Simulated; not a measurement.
# Ag8S4, a composed functional: a self-consistent calculation at fixed positions

Program: an electronic-structure code (development build), plane waves with its own PAW datasets. The cell is a known structure type with other elements put in, then strained and with its atoms displaced. It was generated, and needn't be a real material.

## Input

Lengths are in Å, energies in eV and positions fractional. Keys for the starting density, mixing and convergence are left out.

```yaml
crystal:
  lattice:
    - [6.910679, -0.135966, -0.040848]
    - [-0.151395, 7.596274, -0.096507]
    - [-0.025088, -0.053233, 4.323511]
  atoms:
    - { symbol: Ag, position: [0.374016, 0.013422, 0.059152] }
    - { symbol: Ag, position: [0.619138, 0.014381, 0.534999] }
    - { symbol: Ag, position: [0.399098, 0.487716, 0.999315] }
    - { symbol: Ag, position: [0.595525, 0.487897, 0.476036] }
    - { symbol: Ag, position: [0.130616, 0.224781, 0.031803] }
    - { symbol: Ag, position: [0.845963, 0.778387, 0.537029] }
    - { symbol: Ag, position: [0.137837, 0.802091, 0.027581] }
    - { symbol: Ag, position: [0.83135, 0.231264, 0.420992] }
    - { symbol: S, position: [0.296222, 0.284121, 0.500368] }
    - { symbol: S, position: [0.658332, 0.728922, 0.028572] }
    - { symbol: S, position: [0.276774, 0.7379, 0.523712] }
    - { symbol: S, position: [0.668727, 0.277431, 0.029307] }
kpoints:
  mp_grid: { grid: [3, 3, 4], shift: [0.0, 0.0, 0.5] }
magnetization:
  spin_polarized: false
scf:
  occupations: { method: fermi_dirac, width: 0.0108 }
  lower_state_search: "off"
hamiltonian:
  pseudopotentials: { kind: paw }
  xc: { exchange: r2scan, correlation: pbe }
basis:
  ecutwfc: 500
```

## Result

- Free energy: -64446.1681 eV per cell, -5370.5140 eV per atom (its zero depends on the PAW datasets)
- Energy extrapolated to zero smearing: -64446.1681 eV per cell
- Valence electrons: 176
- k-points at the start of the run: 18
- Spin: not polarised

Electrons near each atom are the smooth valence density's integral over a sphere (radii in Å: Ag 1.40, S 1.32). The spheres may overlap, only waves up to 11 Å⁻¹ are summed, and the values aren't ionic charges.

| Atom | Electrons |
|---|---|
| Ag 1 | 18.37 |
| Ag 2 | 18.33 |
| Ag 3 | 18.25 |
| Ag 4 | 18.26 |
| Ag 5 | 18.27 |
| Ag 6 | 18.14 |
| Ag 7 | 18.34 |
| Ag 8 | 18.62 |
| S 9 | 5.42 |
| S 10 | 5.34 |
| S 11 | 5.33 |
| S 12 | 5.69 |

Long-wave Fourier components of the smooth valence density, as its integral over the cell times exp(-iG·r), in electrons:

| h k l | d, Å | Re | Im |
|---|---|---|---|
| 0 1 0 | 7.590 | 10.5 | -6.45 |
| 1 0 0 | 6.906 | -19.6 | 1.26 |
| 1 -1 0 | 5.212 | 10.8 | -6.39 |
| 1 1 0 | 5.010 | 13.0 | 2.71 |
| 0 0 1 | 4.322 | 1.14 | -14.9 |
| 0 1 -1 | 3.798 | 13.6 | -0.32 |
| 0 2 0 | 3.795 | -9.41 | 6.64 |
| 0 1 1 | 3.716 | -9.41 | -2.95 |
| 1 0 -1 | 3.685 | 7.37 | -64.8 |
| 1 0 1 | 3.643 | 0.00 | -67.2 |
| 2 0 0 | 3.453 | -14.4 | -5.32 |
| 1 -2 0 | 3.383 | -69.2 | -7.79 |
| 1 -1 1 | 3.340 | 2.99 | -3.24 |
| 1 1 -1 | 3.315 | 13.2 | -6.74 |

This state isn't known to be the ground state.
